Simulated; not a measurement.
# PrCo2Si2, a composed functional: a self-consistent calculation at fixed positions

Program: an electronic-structure code (development build), plane waves with its own PAW datasets. The cell is a known structure type with other elements put in, at an estimated volume. It was generated, and needn't be a real material.

## Input

Lengths are in Å, energies in eV and positions fractional. Keys for the starting density, mixing and convergence are left out.

```yaml
crystal:
  lattice:
    - [0.0, 3.954769, 0.0]
    - [3.954769, 0.0, 0.0]
    - [1.977384, 1.977384, -5.191188]
  atoms:
    - { symbol: Pr, position: [0.0, 0.0, 0.0] }
    - { symbol: Co, position: [0.75, 0.25, 0.5] }
    - { symbol: Co, position: [0.25, 0.75, 0.5] }
    - { symbol: Si, position: [0.3807, 0.3807, 0.2386] }
    - { symbol: Si, position: [0.6193, 0.6193, 0.7614] }
kpoints:
  mp_grid: { grid: [5, 5, 4], shift: [0.0, 0.0, 0.5] }
magnetization:
  spin_polarized: false
scf:
  occupations: { method: fermi_dirac }
  lower_state_search: "off"
hamiltonian:
  pseudopotentials: { kind: paw }
  xc: { exchange: { b88: 0.84, slater: 0.16 }, correlation: pbesol }
basis:
  ecutwfc: 420
```

## Result

- Free energy: -18443.4284 eV per cell, -3688.6857 eV per atom (its zero depends on the PAW datasets)
- Energy extrapolated to zero smearing: -18443.2028 eV per cell
- Valence electrons: 55
- k-points at the start of the run: 30
- Spin: not polarised

Electrons near each atom are the smooth valence density's integral over a sphere (radii in Å: Pr 1.40, Co 1.39, Si 1.40). The spheres may overlap, only waves up to 11 Å⁻¹ are summed, and the values aren't ionic charges.

| Atom | Electrons |
|---|---|
| Pr 1 | 10.44 |
| Co 2 | 16.77 |
| Co 3 | 16.77 |
| Si 4 | 3.61 |
| Si 5 | 3.61 |

Long-wave Fourier components of the smooth valence density, as its integral over the cell times exp(-iG·r), in electrons:

| h k l | d, Å | Re | Im |
|---|---|---|---|
| 0 0 1 | 5.191 | -20.7 | 0.00 |
| 0 1 0 | 3.696 | 4.68 | 0.00 |
| 1 0 0 | 3.696 | 4.68 | 0.00 |
| 1 0 1 | 3.696 | 4.68 | 0.00 |
| 0 1 1 | 3.696 | 4.68 | 0.00 |
| 1 1 1 | 2.796 | -17.6 | 0.00 |
| 1 -1 0 | 2.796 | -17.6 | 0.00 |
| 0 1 2 | 2.604 | 5.24 | 0.00 |
| 0 1 -1 | 2.604 | 5.24 | 0.00 |
| 1 0 2 | 2.604 | 5.24 | 0.00 |
| 1 0 -1 | 2.604 | 5.24 | 0.00 |
| 0 0 2 | 2.596 | 26.2 | 0.00 |
| 1 1 0 | 2.462 | 26.4 | 0.00 |
| 1 1 2 | 2.462 | 26.4 | 0.00 |

This state isn't known to be the ground state.
